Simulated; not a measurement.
# Nb2S2C, PBE: a self-consistent calculation at fixed positions

Program: an electronic-structure code (development build), plane waves with its own PAW datasets. The cell matches entry 1532143 of the Crystallography Open Database, at 0.996 times its volume per atom.

## Input

Lengths are in Å, energies in eV and positions fractional. Keys for the starting density, mixing and convergence are left out.

```yaml
crystal:
  lattice:
    - [1.634978, 2.831858, 0.0]
    - [-1.634978, 2.831858, 0.0]
    - [0.0, -1.887905, 8.477845]
  atoms:
    - { symbol: Nb, position: [0.374, 0.374, 0.122] }
    - { symbol: Nb, position: [0.626, 0.626, 0.878] }
    - { symbol: S, position: [0.23, 0.23, 0.69] }
    - { symbol: S, position: [0.77, 0.77, 0.31] }
    - { symbol: C, position: [0.0, 0.0, 0.0] }
kpoints:
  mp_grid: { grid: [6, 6, 2], shift: [0.5, 0.5, 0.0] }
magnetization:
  spin_polarized: false
scf:
  occupations: { method: fermi_dirac }
  lower_state_search: "off"
hamiltonian:
  pseudopotentials: { kind: paw }
  xc: pbe
basis:
  ecutwfc: 420
```

## Result

- Free energy: -11163.4169 eV per cell, -2232.6834 eV per atom (its zero depends on the PAW datasets)
- Energy extrapolated to zero smearing: -11163.3907 eV per cell
- Valence electrons: 42
- k-points at the start of the run: 24
- Spin: not polarised

Electrons near each atom are the smooth valence density's integral over a sphere (radii in Å: Nb 1.40, S 1.32, C 1.06). The spheres may overlap, only waves up to 11 Å⁻¹ are summed, and the values aren't ionic charges.

| Atom | Electrons |
|---|---|
| Nb 1 | 11.90 |
| Nb 2 | 11.90 |
| S 3 | 5.43 |
| S 4 | 5.43 |
| C 5 | 4.22 |

Long-wave Fourier components of the smooth valence density, as its integral over the cell times exp(-iG·r), in electrons:

| h k l | d, Å | Re | Im |
|---|---|---|---|
| 0 0 1 | 8.478 | 16.7 | 0.00 |
| 0 0 2 | 4.239 | -1.93 | 0.00 |
| 0 0 3 | 2.826 | -1.93 | 0.00 |
| 0 1 0 | 2.814 | -6.03 | 0.00 |
| 1 0 0 | 2.814 | -6.03 | 0.00 |
| 1 1 -1 | 2.814 | -6.03 | 0.00 |
| 0 1 -1 | 2.764 | -2.34 | 0.00 |
| 1 0 -1 | 2.764 | -2.34 | 0.00 |
| 1 1 0 | 2.764 | -2.34 | 0.00 |
| 0 1 1 | 2.587 | -5.81 | 0.00 |
| 1 0 1 | 2.587 | -5.81 | 0.00 |
| 1 1 -2 | 2.587 | -5.82 | 0.00 |
| 0 1 -2 | 2.474 | 11.1 | 0.00 |
| 1 0 -2 | 2.474 | 11.1 | 0.00 |

This state isn't known to be the ground state.
